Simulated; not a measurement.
# Ba3Ag6S6, PBE: a self-consistent calculation at fixed positions

Program: an electronic-structure code (development build), plane waves with its own PAW datasets. The cell is a slab in vacuum. It was generated, and needn't be a real material.

## Input

Lengths are in Å, energies in eV and positions fractional. Keys for the starting density, mixing and convergence are left out.

```yaml
crystal:
  lattice:
    - [4.409208, 0.0, 0.0]
    - [-0.408912, -7.05136, 0.0]
    - [0.0, 0.0, 27.12864722]
  atoms:
    - { symbol: Ba, position: [0.938166, 0.00384, 0.31332193] }
    - { symbol: Ba, position: [0.452661, 0.018666, 0.45384494] }
    - { symbol: Ba, position: [0.967978, 0.017291, 0.59049518] }
    - { symbol: Ag, position: [0.427535, 0.380949, 0.35995649] }
    - { symbol: Ag, position: [0.95925, 0.390228, 0.49908939] }
    - { symbol: Ag, position: [0.48702, 0.391946, 0.63920281] }
    - { symbol: Ag, position: [0.945084, 0.621257, 0.40812546] }
    - { symbol: Ag, position: [0.472021, 0.639639, 0.54738653] }
    - { symbol: Ag, position: [0.011845, 0.650252, 0.68667807] }
    - { symbol: S, position: [0.436414, 0.745184, 0.36014202] }
    - { symbol: S, position: [0.952167, 0.761854, 0.50114274] }
    - { symbol: S, position: [0.496216, 0.758149, 0.63721041] }
    - { symbol: S, position: [0.921816, 0.256576, 0.40450544] }
    - { symbol: S, position: [0.470416, 0.256299, 0.5460744] }
    - { symbol: S, position: [0.002361, 0.266, 0.68483804] }
kpoints:
  mp_grid: { grid: [4, 3, 1], shift: [0.5, 0.5, 0.0] }
magnetization:
  spin_polarized: false
scf:
  occupations: { method: fermi_dirac, width: 0.0202 }
  lower_state_search: "off"
hamiltonian:
  pseudopotentials: { kind: paw }
  xc: pbe
efield:
  axis: 3
  dipole_correction: true
basis:
  ecutwfc: 420
```

## Result

- Free energy: -68813.3287 eV per cell, -4587.5552 eV per atom (its zero depends on the PAW datasets)
- Energy extrapolated to zero smearing: -68813.3215 eV per cell
- Valence electrons: 180
- k-points at the start of the run: 6
- Spin: not polarised

Electrons near each atom are the smooth valence density's integral over a sphere (radii in Å: Ba 1.40, Ag 1.40, S 1.32). The spheres may overlap, only waves up to 11 Å⁻¹ are summed, and the values aren't ionic charges.

| Atom | Electrons |
|---|---|
| Ba 1 | 7.34 |
| Ba 2 | 7.42 |
| Ba 3 | 7.42 |
| Ag 4 | 17.98 |
| Ag 5 | 17.99 |
| Ag 6 | 17.97 |
| Ag 7 | 18.00 |
| Ag 8 | 18.02 |
| Ag 9 | 17.86 |
| S 10 | 5.30 |
| S 11 | 5.34 |
| S 12 | 5.28 |
| S 13 | 5.35 |
| S 14 | 5.34 |
| S 15 | 5.11 |

Long-wave Fourier components of the smooth valence density, as its integral over the cell times exp(-iG·r), in electrons:

| h k l | d, Å | Re | Im |
|---|---|---|---|
| 0 0 1 | 27.129 | -132 | 9.74 |
| 0 0 2 | 13.564 | 33.7 | -5.26 |
| 0 0 3 | 9.043 | 32.4 | -8.12 |
| 0 1 0 | 7.051 | -50.9 | 3.58 |
| 0 1 1 | 6.825 | 30.8 | -13.0 |
| 0 1 -1 | 6.825 | 46.1 | 9.74 |
| 0 0 4 | 6.782 | -29.6 | 10.9 |
| 0 1 2 | 6.256 | -5.14 | 4.21 |
| 0 1 -2 | 6.256 | -16.4 | -5.98 |
| 0 1 3 | 5.561 | -8.13 | 10.4 |
| 0 1 -3 | 5.561 | -14.3 | -12.0 |
| 0 0 5 | 5.426 | -8.43 | 5.65 |
| 0 1 4 | 4.888 | 6.82 | -10.3 |
| 0 1 -4 | 4.888 | 19.2 | 18.4 |

This state isn't known to be the ground state.
